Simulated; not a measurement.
# Ge2Cl6Rb2, PBEsol: a self-consistent calculation at fixed positions

Program: an electronic-structure code (development build), plane waves with its own PAW datasets. The cell is a slab in vacuum. It was generated, and needn't be a real material.

## Input

Lengths are in Å, energies in eV and positions fractional. Keys for the starting density, mixing and convergence are left out.

```yaml
crystal:
  lattice:
    - [6.808741, 0.0, 0.0]
    - [-0.485755, -7.808385, 0.0]
    - [0.0, 0.0, 20.82085373]
  atoms:
    - { symbol: Ge, position: [0.253568, 0.994403, 0.52220128] }
    - { symbol: Ge, position: [0.748855, 0.829814, 0.47954089] }
    - { symbol: Cl, position: [0.264601, 0.105561, 0.40824455] }
    - { symbol: Cl, position: [0.759635, 0.715371, 0.59175545] }
    - { symbol: Cl, position: [0.025317, 0.198547, 0.55134367] }
    - { symbol: Cl, position: [0.517255, 0.617833, 0.45391718] }
    - { symbol: Cl, position: [0.013011, 0.623138, 0.4554948] }
    - { symbol: Cl, position: [0.511722, 0.194265, 0.55004803] }
    - { symbol: Rb, position: [0.28753, 0.568724, 0.58888139] }
    - { symbol: Rb, position: [0.757873, 0.259373, 0.41455422] }
kpoints:
  mp_grid: { grid: [3, 3, 1], shift: [0.0, 0.5, 0.0] }
magnetization:
  spin_polarized: false
scf:
  occupations: { method: fermi_dirac, width: 0.0155 }
  lower_state_search: "off"
hamiltonian:
  pseudopotentials: { kind: paw }
  xc: pbesol
efield:
  axis: 3
  dipole_correction: true
basis:
  ecutwfc: 420
```

## Result

- Free energy: -21317.3694 eV per cell, -2131.7369 eV per atom (its zero depends on the PAW datasets)
- Energy extrapolated to zero smearing: -21317.3694 eV per cell
- Valence electrons: 88
- k-points at the start of the run: 5
- Spin: not polarised

Electrons near each atom are the smooth valence density's integral over a sphere (radii in Å: Ge 1.40, Cl 1.28, Rb 1.40). The spheres may overlap, only waves up to 11 Å⁻¹ are summed, and the values aren't ionic charges.

| Atom | Electrons |
|---|---|
| Ge 1 | 12.61 |
| Ge 2 | 12.59 |
| Cl 3 | 6.14 |
| Cl 4 | 6.15 |
| Cl 5 | 6.18 |
| Cl 6 | 6.21 |
| Cl 7 | 6.15 |
| Cl 8 | 6.19 |
| Rb 9 | 7.45 |
| Rb 10 | 7.43 |

Long-wave Fourier components of the smooth valence density, as its integral over the cell times exp(-iG·r), in electrons:

| h k l | d, Å | Re | Im |
|---|---|---|---|
| 0 0 1 | 20.821 | -80.5 | 0.76 |
| 0 0 2 | 10.410 | 60.8 | -1.19 |
| 0 1 0 | 7.808 | 10.4 | 6.39 |
| 0 1 1 | 7.311 | -14.1 | -8.62 |
| 0 1 -1 | 7.311 | -7.39 | -4.78 |
| 0 0 3 | 6.940 | -35.8 | 1.13 |
| 1 0 0 | 6.796 | -1.89 | -0.18 |
| 1 0 1 | 6.460 | 5.65 | -0.43 |
| 1 0 -1 | 6.460 | -2.40 | 0.60 |
| 0 1 2 | 6.247 | 15.5 | 9.47 |
| 0 1 -2 | 6.247 | 7.99 | 5.57 |
| 1 0 2 | 5.691 | -8.84 | 1.01 |
| 1 0 -2 | 5.691 | 6.94 | -0.73 |
| 1 -1 0 | 5.291 | 10.9 | -6.51 |

This state isn't known to be the ground state.
